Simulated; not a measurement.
# Li2ZrSeO6, PBE: a self-consistent calculation at fixed positions

Program: an electronic-structure code (development build), plane waves with its own PAW datasets. The cell is a known structure type with other elements put in, then strained and with its atoms displaced. It was generated, and needn't be a real material.

## Input

Lengths are in Å, energies in eV and positions fractional. Keys for the starting density, mixing and convergence are left out.

```yaml
crystal:
  lattice:
    - [4.991892, -0.06661, -0.018021]
    - [-2.553632, 4.442523, 0.057248]
    - [-2.531257, 1.552753, 4.595725]
  atoms:
    - { symbol: Li, position: [0.288439, 0.71486, 0.862763] }
    - { symbol: Li, position: [0.764797, 0.237673, 0.276357] }
    - { symbol: Zr, position: [0.984508, 0.007583, 0.977126] }
    - { symbol: Se, position: [0.489527, 0.505133, 0.488899] }
    - { symbol: O, position: [0.127829, 0.283418, 0.224933] }
    - { symbol: O, position: [0.721809, 0.616956, 0.234681] }
    - { symbol: O, position: [0.377157, 0.871415, 0.227796] }
    - { symbol: O, position: [0.221691, 0.385713, 0.725862] }
    - { symbol: O, position: [0.617163, 0.116234, 0.723523] }
    - { symbol: O, position: [0.888546, 0.772845, 0.737712] }
kpoints:
  mp_grid: { grid: [5, 4, 4], shift: [0.0, 0.5, 0.5] }
magnetization:
  spin_polarized: false
scf:
  occupations: { method: fermi_dirac }
  lower_state_search: "off"
hamiltonian:
  pseudopotentials: { kind: paw }
  xc: pbe
basis:
  ecutwfc: 420
```

## Result

- Free energy: -13468.1357 eV per cell, -1346.8136 eV per atom (its zero depends on the PAW datasets)
- Energy extrapolated to zero smearing: -13468.1306 eV per cell
- Valence electrons: 70
- k-points at the start of the run: 40
- Spin: not polarised

Electrons near each atom are the smooth valence density's integral over a sphere (radii in Å: Li 1.40, Zr 1.40, Se 1.40, O 0.95). The spheres may overlap, only waves up to 11 Å⁻¹ are summed, and the values aren't ionic charges.

| Atom | Electrons |
|---|---|
| Li 1 | 3.71 |
| Li 2 | 3.70 |
| Zr 3 | 11.28 |
| Se 4 | 15.75 |
| O 5 | 5.72 |
| O 6 | 5.74 |
| O 7 | 5.74 |
| O 8 | 5.74 |
| O 9 | 5.75 |
| O 10 | 5.70 |

Long-wave Fourier components of the smooth valence density, as its integral over the cell times exp(-iG·r), in electrons:

| h k l | d, Å | Re | Im |
|---|---|---|---|
| 0 0 1 | 4.570 | -3.43 | -0.25 |
| 1 -1 -1 | 4.204 | -5.02 | 0.04 |
| 0 1 0 | 4.170 | -5.43 | 0.44 |
| 1 0 0 | 4.104 | -4.79 | -0.54 |
| 0 1 1 | 3.744 | 18.6 | 5.03 |
| 1 -1 0 | 3.671 | 17.8 | 5.72 |
| 1 0 -1 | 3.631 | 18.7 | -4.10 |
| 1 -1 -2 | 2.724 | 13.9 | -1.07 |
| 1 0 1 | 2.685 | 14.4 | 1.80 |
| 0 1 -1 | 2.678 | 14.3 | -1.14 |
| 1 -2 -1 | 2.562 | 6.42 | 0.89 |
| 1 1 0 | 2.503 | 6.57 | 0.86 |
| 2 -1 -1 | 2.495 | 6.40 | 0.74 |
| 0 1 2 | 2.351 | -6.19 | 0.53 |

This state isn't known to be the ground state.
